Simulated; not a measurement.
# H8N4Nd4, PBE: a self-consistent calculation at fixed positions

Program: an electronic-structure code (development build), plane waves with its own PAW datasets. The cell is disordered. It was generated, and needn't be a real material.

## Input

Lengths are in Å, energies in eV and positions fractional. Keys for the starting density, mixing and convergence are left out.

```yaml
crystal:
  lattice:
    - [4.882427, 0.465475, 0.641709]
    - [0.656347, 8.161097, 0.160408]
    - [0.51274, -1.134047, 6.448513]
  atoms:
    - { symbol: H, position: [0.306508, 0.832827, 0.995465] }
    - { symbol: H, position: [0.532769, 0.701222, 0.603595] }
    - { symbol: H, position: [0.962399, 0.624337, 0.070975] }
    - { symbol: H, position: [0.134868, 0.992087, 0.004657] }
    - { symbol: H, position: [0.567527, 0.044134, 0.466563] }
    - { symbol: H, position: [0.859921, 0.335541, 0.76039] }
    - { symbol: H, position: [0.854962, 0.718827, 0.314732] }
    - { symbol: H, position: [0.489983, 0.240643, 0.409268] }
    - { symbol: "N", position: [0.632767, 0.488647, 0.568452] }
    - { symbol: "N", position: [0.906834, 0.535244, 0.806113] }
    - { symbol: "N", position: [0.956843, 0.85829, 0.157604] }
    - { symbol: "N", position: [0.547091, 0.945351, 0.223373] }
    - { symbol: Nd, position: [0.885868, 0.868604, 0.727963] }
    - { symbol: Nd, position: [0.01731, 0.177517, 0.37227] }
    - { symbol: Nd, position: [0.405107, 0.623312, 0.243675] }
    - { symbol: Nd, position: [0.361647, 0.274135, 0.82422] }
kpoints:
  mp_grid: { grid: [4, 3, 3], shift: [0.5, 0.0, 0.5] }
magnetization:
  spin_polarized: false
scf:
  occupations: { method: fermi_dirac }
  lower_state_search: "off"
hamiltonian:
  pseudopotentials: { kind: paw }
  xc: pbe
basis:
  ecutwfc: 420
```

## Result

- Free energy: -30967.8653 eV per cell, -1935.4916 eV per atom (its zero depends on the PAW datasets)
- Energy extrapolated to zero smearing: -30966.5811 eV per cell
- Valence electrons: 84
- k-points at the start of the run: 18
- Spin: not polarised

Electrons near each atom are the smooth valence density's integral over a sphere (radii in Å: H 0.66, N 1.02, Nd 1.40). The spheres may overlap, only waves up to 11 Å⁻¹ are summed, and the values aren't ionic charges.

| Atom | Electrons |
|---|---|
| H 1 | 0.52 |
| H 2 | 0.53 |
| H 3 | 0.50 |
| H 4 | 0.56 |
| H 5 | 0.53 |
| H 6 | 0.54 |
| H 7 | 0.54 |
| H 8 | 0.57 |
| N 9 | 4.33 |
| N 10 | 4.33 |
| N 11 | 4.38 |
| N 12 | 4.35 |
| Nd 13 | 11.37 |
| Nd 14 | 11.40 |
| Nd 15 | 11.39 |
| Nd 16 | 11.42 |

Long-wave Fourier components of the smooth valence density, as its integral over the cell times exp(-iG·r), in electrons:

| h k l | d, Å | Re | Im |
|---|---|---|---|
| 0 1 0 | 7.922 | 1.88 | 1.80 |
| 0 0 1 | 6.338 | -3.38 | -0.60 |
| 0 1 -1 | 5.469 | -6.91 | 8.36 |
| 1 0 0 | 4.751 | 3.02 | 0.92 |
| 0 1 1 | 4.553 | 6.17 | 1.66 |
| 1 1 0 | 4.511 | 2.48 | 4.47 |
| 1 0 1 | 4.279 | -8.92 | -1.48 |
| 0 2 0 | 3.961 | -5.63 | 0.23 |
| 1 1 1 | 3.868 | -20.4 | -3.86 |
| 1 -1 0 | 3.744 | 19.6 | 2.29 |
| 0 2 -1 | 3.680 | 16.2 | 7.89 |
| 1 -1 1 | 3.670 | 16.5 | 1.48 |
| 1 1 -1 | 3.509 | 6.41 | 20.9 |
| 1 0 -1 | 3.455 | 4.74 | -10.2 |

This state isn't known to be the ground state.
